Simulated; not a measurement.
# Br6Cs2Co2, PBE: a self-consistent calculation at fixed positions

Program: an electronic-structure code (development build), plane waves with its own PAW datasets. The cell is a known structure type with other elements put in, at an estimated volume. It was generated, and needn't be a real material.

## Input

Lengths are in Å, energies in eV and positions fractional. Keys for the starting density, mixing and convergence are left out.

```yaml
crystal:
  lattice:
    - [0.0, 7.259778, 0.0]
    - [7.259778, 0.0, 0.0]
    - [3.629889, 3.629889, -5.440084]
  atoms:
    - { symbol: Br, position: [0.2164, 0.2164, 0.0] }
    - { symbol: Br, position: [0.2164, 0.7836, 0.0] }
    - { symbol: Br, position: [0.7836, 0.7836, 0.0] }
    - { symbol: Br, position: [0.7836, 0.2164, 0.0] }
    - { symbol: Cs, position: [0.75, 0.25, 0.5] }
    - { symbol: Cs, position: [0.25, 0.75, 0.5] }
    - { symbol: Co, position: [0.5, 0.5, 0.0] }
    - { symbol: Co, position: [0.0, 0.0, 0.0] }
    - { symbol: Br, position: [0.2904, 0.2904, 0.4192] }
    - { symbol: Br, position: [0.7096, 0.7096, 0.5808] }
kpoints:
  mp_grid: { grid: [3, 3, 4], shift: [0.0, 0.0, 0.0] }
magnetization:
  spin_polarized: false
scf:
  occupations: { method: fermi_dirac }
  lower_state_search: "off"
hamiltonian:
  pseudopotentials: { kind: paw }
  xc: pbe
basis:
  ecutwfc: 420
```

## Result

- Free energy: -38299.2682 eV per cell, -3829.9268 eV per atom (its zero depends on the PAW datasets)
- Energy extrapolated to zero smearing: -38298.9419 eV per cell
- Valence electrons: 94
- k-points at the start of the run: 14
- Spin: not polarised

Electrons near each atom are the smooth valence density's integral over a sphere (radii in Å: Br 1.40, Cs 1.40, Co 1.39). The spheres may overlap, only waves up to 11 Å⁻¹ are summed, and the values aren't ionic charges.

| Atom | Electrons |
|---|---|
| Br 1 | 6.18 |
| Br 2 | 6.18 |
| Br 3 | 6.18 |
| Br 4 | 6.18 |
| Cs 5 | 6.67 |
| Cs 6 | 6.67 |
| Co 7 | 16.32 |
| Co 8 | 17.08 |
| Br 9 | 6.17 |
| Br 10 | 6.17 |

Long-wave Fourier components of the smooth valence density, as its integral over the cell times exp(-iG·r), in electrons:

| h k l | d, Å | Re | Im |
|---|---|---|---|
| 0 1 0 | 6.039 | 1.92 | 0.00 |
| 0 1 1 | 6.039 | 1.92 | 0.00 |
| 1 0 0 | 6.039 | 1.92 | 0.00 |
| 1 0 1 | 6.039 | 1.92 | 0.00 |
| 0 0 1 | 5.440 | 30.2 | 0.00 |
| 1 1 1 | 5.133 | 29.5 | 0.00 |
| 1 -1 0 | 5.133 | 29.5 | 0.00 |
| 1 1 0 | 3.734 | 29.7 | 0.00 |
| 1 -1 1 | 3.734 | 29.7 | 0.00 |
| 1 -1 -1 | 3.734 | 29.7 | 0.00 |
| 1 1 2 | 3.734 | 29.7 | 0.00 |
| 0 2 1 | 3.630 | 29.1 | 0.00 |
| 2 0 1 | 3.630 | 29.1 | 0.00 |
| 0 1 2 | 3.244 | 7.40 | 0.00 |

This state isn't known to be the ground state.
